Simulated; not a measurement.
# CoPd2Si2, HSE06 with spin-orbit coupling: a self-consistent calculation at fixed positions

Program: an electronic-structure code (development build), plane waves with its own PAW datasets. The cell is a known structure type with other elements put in, at an estimated volume. It was generated, and needn't be a real material.

## Input

Lengths are in Å, energies in eV and positions fractional. Keys for the starting density, mixing and convergence are left out.

```yaml
crystal:
  lattice:
    - [0.0, 3.843285, 0.0]
    - [3.843285, 0.0, 0.0]
    - [1.921643, 1.921643, -4.633888]
  atoms:
    - { symbol: Co, position: [0.0, 0.0, 0.0], spin: 3, spin_axis: [0.35771, 0.35771, -0.8626] }
    - { symbol: Pd, position: [0.75, 0.25, 0.5], spin: 1, spin_axis: [0.35771, 0.35771, -0.8626] }
    - { symbol: Pd, position: [0.25, 0.75, 0.5], spin: 1, spin_axis: [0.35771, 0.35771, -0.8626] }
    - { symbol: Si, position: [0.375, 0.375, 0.25] }
    - { symbol: Si, position: [0.625, 0.625, 0.75] }
kpoints:
  mp_grid: { grid: [5, 5, 4], shift: [0, 0, 0] }
magnetization:
  noncollinear: true
  spin_orbit: true
scf:
  occupations: { method: fermi_dirac }
hamiltonian:
  pseudopotentials: { kind: paw_fr }
  xc: hse06
basis:
  ecutwfc: 420
```

## Result

- Free energy: -20345.4080 eV per cell, -4069.0816 eV per atom (its zero depends on the PAW datasets)
- Energy extrapolated to zero smearing: -20345.3871 eV per cell
- Valence electrons: 61
- k-points at the start of the run: 33
- Spin: spinor wavefunctions
- Total spin moment of the cell: about (-0.1, -0.1, -2.0) μB

Electrons near each atom are the smooth valence density's integral over a sphere (radii in Å: Co 1.39, Pd 1.40, Si 1.40). The spheres may overlap, only waves up to 11 Å⁻¹ are summed, and the values aren't ionic charges. The spin moments are the program's own, under a smooth weight round each atom that overlaps its neighbours', so an atom can show some of a neighbour's spin and they needn't add up to the total.

| Atom | Electrons | Spin moment (x, y, z), μB |
|---|---|---|
| Co 1 | 16.08 | -0.05, -0.05, -1.91 |
| Pd 2 | 18.11 | 0.00, 0.00, 0.01 |
| Pd 3 | 18.11 | 0.00, 0.00, 0.01 |
| Si 4 | 4.32 | 0.00, 0.00, 0.00 |
| Si 5 | 4.32 | 0.00, 0.00, 0.00 |

Long-wave Fourier components of the smooth valence density, as its integral over the cell times exp(-iG·r), in electrons:

| h k l | d, Å | Re | Im |
|---|---|---|---|
| 0 0 1 | 4.634 | -14.8 | 0.00 |
| 0 1 1 | 3.550 | 11.3 | 0.00 |
| 1 0 1 | 3.550 | 11.3 | 0.00 |
| 0 1 0 | 3.550 | 11.3 | 0.00 |
| 1 0 0 | 3.550 | 11.3 | 0.00 |
| 1 -1 0 | 2.718 | -7.97 | 0.00 |
| 1 1 1 | 2.718 | -7.96 | 0.00 |
| 0 1 2 | 2.408 | 11.7 | 0.00 |
| 1 0 2 | 2.408 | 11.7 | 0.00 |
| 0 1 -1 | 2.408 | 11.6 | 0.00 |
| 1 0 -1 | 2.408 | 11.6 | 0.00 |
| 1 1 2 | 2.344 | 29.2 | 0.00 |
| 1 -1 1 | 2.344 | 29.2 | 0.00 |
| 1 -1 -1 | 2.344 | 29.2 | 0.00 |

This state isn't known to be the ground state.
